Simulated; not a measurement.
# NaScTe2Lu6MoSb2, PBE: a self-consistent calculation at fixed positions

Program: an electronic-structure code (development build), plane waves with its own PAW datasets. The cell is a stack of two films. It was generated, and needn't be a real material.

## Input

Lengths are in Å, energies in eV and positions fractional. Keys for the starting density, mixing and convergence are left out.

```yaml
crystal:
  lattice:
    - [4.272138, -0.03894, 0.009442]
    - [1.134178, -7.917927, 0.144721]
    - [0.024894, -0.20489, 11.563499]
  atoms:
    - { symbol: Na, position: [0.37433, 0.769266, 0.03296] }
    - { symbol: Sc, position: [0.117261, 0.313178, 0.191784] }
    - { symbol: Te, position: [0.509756, 0.575857, 0.289882] }
    - { symbol: Te, position: [0.737024, 0.07485, 0.097371] }
    - { symbol: Lu, position: [0.567334, 0.720551, 0.801836] }
    - { symbol: Lu, position: [0.51654, 0.75193, 0.515498] }
    - { symbol: Lu, position: [0.545236, 0.09953, 0.65204] }
    - { symbol: Mo, position: [0.059092, 0.864378, 0.674295] }
    - { symbol: Lu, position: [0.095987, 0.030695, 0.407834] }
    - { symbol: Lu, position: [0.03108, 0.031456, 0.890902] }
    - { symbol: Lu, position: [0.045241, 0.492769, 0.649999] }
    - { symbol: Sb, position: [0.541793, 0.372242, 0.877] }
    - { symbol: Sb, position: [0.645175, 0.359343, 0.448333] }
kpoints:
  mp_grid: { grid: [4, 3, 2], shift: [0.5, 0.0, 0.5] }
magnetization:
  spin_polarized: false
scf:
  occupations: { method: fermi_dirac }
  lower_state_search: "off"
hamiltonian:
  pseudopotentials: { kind: paw }
  xc: pbe
basis:
  ecutwfc: 420
```

## Result

- Free energy: -123901.9632 eV per cell, -9530.9202 eV per atom (its zero depends on the PAW datasets)
- Energy extrapolated to zero smearing: -123901.8024 eV per cell
- Valence electrons: 246
- k-points at the start of the run: 12
- Spin: not polarised

Electrons near each atom are the smooth valence density's integral over a sphere (radii in Å: Na 1.40, Sc 1.40, Te 1.40, Lu 1.40, Mo 1.40, Sb 1.40). The spheres may overlap, only waves up to 11 Å⁻¹ are summed, and the values aren't ionic charges.

| Atom | Electrons |
|---|---|
| Na 1 | 8.33 |
| Sc 2 | 9.32 |
| Te 3 | 14.27 |
| Te 4 | 14.21 |
| Lu 5 | 23.07 |
| Lu 6 | 23.05 |
| Lu 7 | 22.94 |
| Mo 8 | 12.84 |
| Lu 9 | 22.78 |
| Lu 10 | 22.94 |
| Lu 11 | 22.82 |
| Sb 12 | 13.11 |
| Sb 13 | 13.30 |

Long-wave Fourier components of the smooth valence density, as its integral over the cell times exp(-iG·r), in electrons:

| h k l | d, Å | Re | Im |
|---|---|---|---|
| 0 0 1 | 11.558 | -34.5 | 49.0 |
| 0 1 0 | 7.904 | 24.9 | 11.1 |
| 0 1 1 | 6.635 | -9.80 | -4.16 |
| 0 1 -1 | 6.418 | 30.2 | -16.6 |
| 0 0 2 | 5.779 | -0.08 | 4.40 |
| 0 1 2 | 4.746 | 20.5 | 6.94 |
| 0 1 -2 | 4.588 | 25.3 | -7.92 |
| 1 0 0 | 4.223 | -22.4 | 5.20 |
| 1 1 0 | 3.983 | 34.7 | -34.4 |
| 1 0 -1 | 3.968 | 14.7 | 10.2 |
| 1 0 1 | 3.966 | 2.48 | -0.43 |
| 0 2 0 | 3.952 | 21.2 | -18.9 |
| 0 0 3 | 3.853 | -3.37 | -1.64 |
| 1 1 1 | 3.786 | 6.17 | -8.25 |

This state isn't known to be the ground state.
